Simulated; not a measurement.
# Ca2Mo2O8, PBE: a self-consistent calculation at fixed positions

Program: an electronic-structure code (development build), plane waves with its own PAW datasets. The cell is strained, with displaced atoms. It was generated, and needn't be a real material.

## Input

Lengths are in Å, energies in eV and positions fractional. Keys for the starting density, mixing and convergence are left out.

```yaml
crystal:
  lattice:
    - [-0.048784, 5.137722, 0.024593]
    - [5.036883, -0.048784, 0.075539]
    - [2.411415, 2.517566, -5.508377]
  atoms:
    - { symbol: Ca, position: [0.828655, 0.629649, 0.75275] }
    - { symbol: Ca, position: [0.141165, 0.38639, 0.224774] }
    - { symbol: Mo, position: [0.379877, 0.105816, 0.745177] }
    - { symbol: Mo, position: [0.608679, 0.880585, 0.230061] }
    - { symbol: O, position: [0.733216, 0.370206, 0.573216] }
    - { symbol: O, position: [0.877537, 0.714573, 0.063534] }
    - { symbol: O, position: [0.197429, 0.054298, 0.567476] }
    - { symbol: O, position: [0.561647, 0.220641, 0.089109] }
    - { symbol: O, position: [0.285595, 0.667444, 0.435425] }
    - { symbol: O, position: [0.155625, 0.302919, 0.92164] }
    - { symbol: O, position: [0.767312, 0.917259, 0.431924] }
    - { symbol: O, position: [0.434776, 0.789975, 0.908998] }
kpoints:
  mp_grid: { grid: [4, 4, 3], shift: [0.0, 0.0, 0.0] }
magnetization:
  spin_polarized: false
scf:
  occupations: { method: fermi_dirac }
  lower_state_search: "off"
hamiltonian:
  pseudopotentials: { kind: paw }
  xc: pbe
basis:
  ecutwfc: 420
```

## Result

- Free energy: -18093.4978 eV per cell, -1507.7915 eV per atom (its zero depends on the PAW datasets)
- Energy extrapolated to zero smearing: -18093.4978 eV per cell
- Valence electrons: 96
- k-points at the start of the run: 26
- Spin: not polarised

Electrons near each atom are the smooth valence density's integral over a sphere (radii in Å: Ca 1.40, Mo 1.40, O 0.95). The spheres may overlap, only waves up to 11 Å⁻¹ are summed, and the values aren't ionic charges.

| Atom | Electrons |
|---|---|
| Ca 1 | 8.79 |
| Ca 2 | 8.71 |
| Mo 3 | 14.07 |
| Mo 4 | 14.49 |
| O 5 | 5.68 |
| O 6 | 5.75 |
| O 7 | 5.72 |
| O 8 | 5.87 |
| O 9 | 5.81 |
| O 10 | 5.71 |
| O 11 | 5.72 |
| O 12 | 5.93 |

Long-wave Fourier components of the smooth valence density, as its integral over the cell times exp(-iG·r), in electrons:

| h k l | d, Å | Re | Im |
|---|---|---|---|
| 0 0 1 | 5.556 | 1.59 | 0.98 |
| 1 0 0 | 4.681 | -9.67 | -0.13 |
| 1 0 1 | 4.645 | 4.34 | -0.67 |
| 0 1 0 | 4.638 | 7.62 | 2.86 |
| 0 1 1 | 4.535 | 3.20 | -0.52 |
| 1 -1 0 | 3.631 | -1.27 | -0.52 |
| 1 1 1 | 3.561 | 1.13 | 3.21 |
| 1 -1 1 | 3.060 | 25.6 | 3.28 |
| 1 1 0 | 3.037 | -26.8 | -2.23 |
| 0 1 -1 | 3.027 | -9.01 | -1.11 |
| 1 -1 -1 | 3.019 | -23.6 | -0.28 |
| 1 0 -1 | 3.019 | -7.44 | -0.51 |
| 1 0 2 | 2.990 | 13.5 | -0.89 |
| 1 1 2 | 2.961 | 26.0 | 3.48 |

This state isn't known to be the ground state.
